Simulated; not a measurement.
# BiKS2, PBE: a self-consistent calculation at fixed positions

Program: an electronic-structure code (development build), plane waves with its own PAW datasets. The cell is a known structure type with other elements put in, at an estimated volume, with no exact symmetry. It was generated, and needn't be a real material.

## Input

Lengths are in Å, energies in eV and positions fractional. Keys for the starting density, mixing and convergence are left out.

```yaml
crystal:
  lattice:
    - [4.15907494, -0.00175977, 0.00160164]
    - [-2.08106105, 3.60569256, -0.00053422]
    - [-2.07716238, 1.20303522, 7.49943119]
  atoms:
    - { symbol: Bi, position: [0.467749, 0.448422, 0.499308] }
    - { symbol: K, position: [0.9855, 0.989858, 0.997612] }
    - { symbol: S, position: [0.245727, 0.78125, 0.704947] }
    - { symbol: S, position: [0.764273, 0.252934, 0.286658] }
kpoints:
  mp_grid: { grid: [5, 5, 3], shift: [0.5, 0.5, 0.0] }
magnetization:
  spin_polarized: false
scf:
  occupations: { method: fermi_dirac }
  lower_state_search: "off"
hamiltonian:
  pseudopotentials: { kind: paw }
  xc: pbe
basis:
  ecutwfc: 420
```

## Result

- Free energy: -15741.6532 eV per cell, -3935.4133 eV per atom (its zero depends on the PAW datasets)
- Energy extrapolated to zero smearing: -15741.6532 eV per cell
- Valence electrons: 36
- k-points at the start of the run: 38
- Spin: not polarised

Electrons near each atom are the smooth valence density's integral over a sphere (radii in Å: Bi 1.40, K 1.40, S 1.32). The spheres may overlap, only waves up to 11 Å⁻¹ are summed, and the values aren't ionic charges.

| Atom | Electrons |
|---|---|
| Bi 1 | 12.61 |
| K 2 | 7.84 |
| S 3 | 5.27 |
| S 4 | 5.25 |

Long-wave Fourier components of the smooth valence density, as the integral over the cell of the density times exp(-iG·r), in electrons:

| h k l | d, Å | Re | Im |
|---|---|---|---|
| 0 0 1 | 7.500 | -7.98 | -0.02 |
| 0 0 2 | 3.750 | 9.14 | -0.07 |
| 0 1 0 | 3.559 | -2.28 | -2.53 |
| 1 -1 -1 | 3.558 | -2.55 | 1.22 |
| 1 0 0 | 3.556 | -2.80 | -1.28 |
| 0 1 1 | 3.433 | 7.63 | 3.84 |
| 1 -1 0 | 3.433 | 8.01 | -1.41 |
| 1 0 -1 | 3.429 | 7.94 | 2.55 |
| 0 1 -1 | 3.035 | 17.7 | 1.99 |
| 1 0 1 | 3.034 | 18.0 | 2.11 |
| 1 -1 -2 | 3.034 | 18.1 | -0.90 |
| 1 -1 1 | 2.814 | -0.70 | 1.24 |
| 0 1 2 | 2.814 | -0.28 | -2.05 |
| 1 0 -2 | 2.811 | -0.40 | -1.29 |

This state isn't known to be the ground state.
